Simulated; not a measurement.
# RuF6Rb2, r2SCAN: a self-consistent calculation at fixed positions

Program: an electronic-structure code (development build), plane waves with its own PAW datasets. The cell is a known structure type with other elements put in, then strained and with its atoms displaced. It was generated, and needn't be a real material.

## Input

Lengths are in Å, energies in eV and positions fractional. Keys for the starting density, mixing and convergence are left out.

```yaml
crystal:
  lattice:
    - [0.044666, 4.190793, 4.223178]
    - [4.198848, 0.017999, 4.249845]
    - [4.201228, 4.219841, 0.015619]
  atoms:
    - { symbol: Ru, position: [0.044128, 0.967961, 0.992882] }
    - { symbol: F, position: [0.815617, 0.202104, 0.218102] }
    - { symbol: F, position: [0.22068, 0.783345, 0.188348] }
    - { symbol: F, position: [0.167556, 0.770336, 0.799592] }
    - { symbol: F, position: [0.802952, 0.195173, 0.795424] }
    - { symbol: F, position: [0.1939, 0.191252, 0.804284] }
    - { symbol: F, position: [0.752186, 0.791658, 0.204615] }
    - { symbol: Rb, position: [0.241857, 0.258394, 0.257284] }
    - { symbol: Rb, position: [0.74535, 0.76664, 0.765001] }
kpoints:
  mp_grid: { grid: [4, 4, 4], shift: [0.0, 0.0, 0.0] }
magnetization:
  spin_polarized: false
scf:
  occupations: { method: cold, width: 0.0102 }
  lower_state_search: "off"
hamiltonian:
  pseudopotentials: { kind: paw }
  xc: r2scan
basis:
  ecutwfc: 500
```

## Result

- Free energy: -17303.5205 eV per cell, -1922.6134 eV per atom (its zero depends on the PAW datasets)
- Energy extrapolated to zero smearing: -17303.5204 eV per cell
- Valence electrons: 76
- k-points at the start of the run: 36
- Spin: not polarised

Electrons near each atom are the smooth valence density's integral over a sphere (radii in Å: Ru 1.40, F 0.96, Rb 1.40). The spheres may overlap, only waves up to 11 Å⁻¹ are summed, and the values aren't ionic charges.

| Atom | Electrons |
|---|---|
| Ru 1 | 19.03 |
| F 2 | 6.78 |
| F 3 | 7.12 |
| F 4 | 6.94 |
| F 5 | 6.82 |
| F 6 | 7.08 |
| F 7 | 6.75 |
| Rb 8 | 7.46 |
| Rb 9 | 7.48 |

Long-wave Fourier components of the smooth valence density, as its integral over the cell times exp(-iG·r), in electrons:

| h k l | d, Å | Re | Im |
|---|---|---|---|
| 1 1 1 | 4.881 | 18.2 | 0.53 |
| 0 0 1 | 4.857 | 24.3 | 0.40 |
| 0 1 0 | 4.853 | 22.9 | 3.12 |
| 1 0 0 | 4.812 | 23.5 | -2.60 |
| 1 1 0 | 4.229 | 14.0 | -1.28 |
| 1 0 1 | 4.196 | 14.2 | -0.39 |
| 0 1 1 | 4.177 | 13.6 | 6.00 |
| 1 2 1 | 2.987 | 8.43 | -2.92 |
| 0 1 -1 | 2.982 | 10.7 | 2.09 |
| 1 1 2 | 2.977 | 8.99 | -0.62 |
| 2 1 1 | 2.974 | 8.22 | -5.45 |
| 1 0 -1 | 2.957 | 10.1 | -6.14 |
| 1 -1 0 | 2.944 | 9.31 | -0.41 |
| 2 2 1 | 2.553 | 3.55 | -3.95 |

This state isn't known to be the ground state.
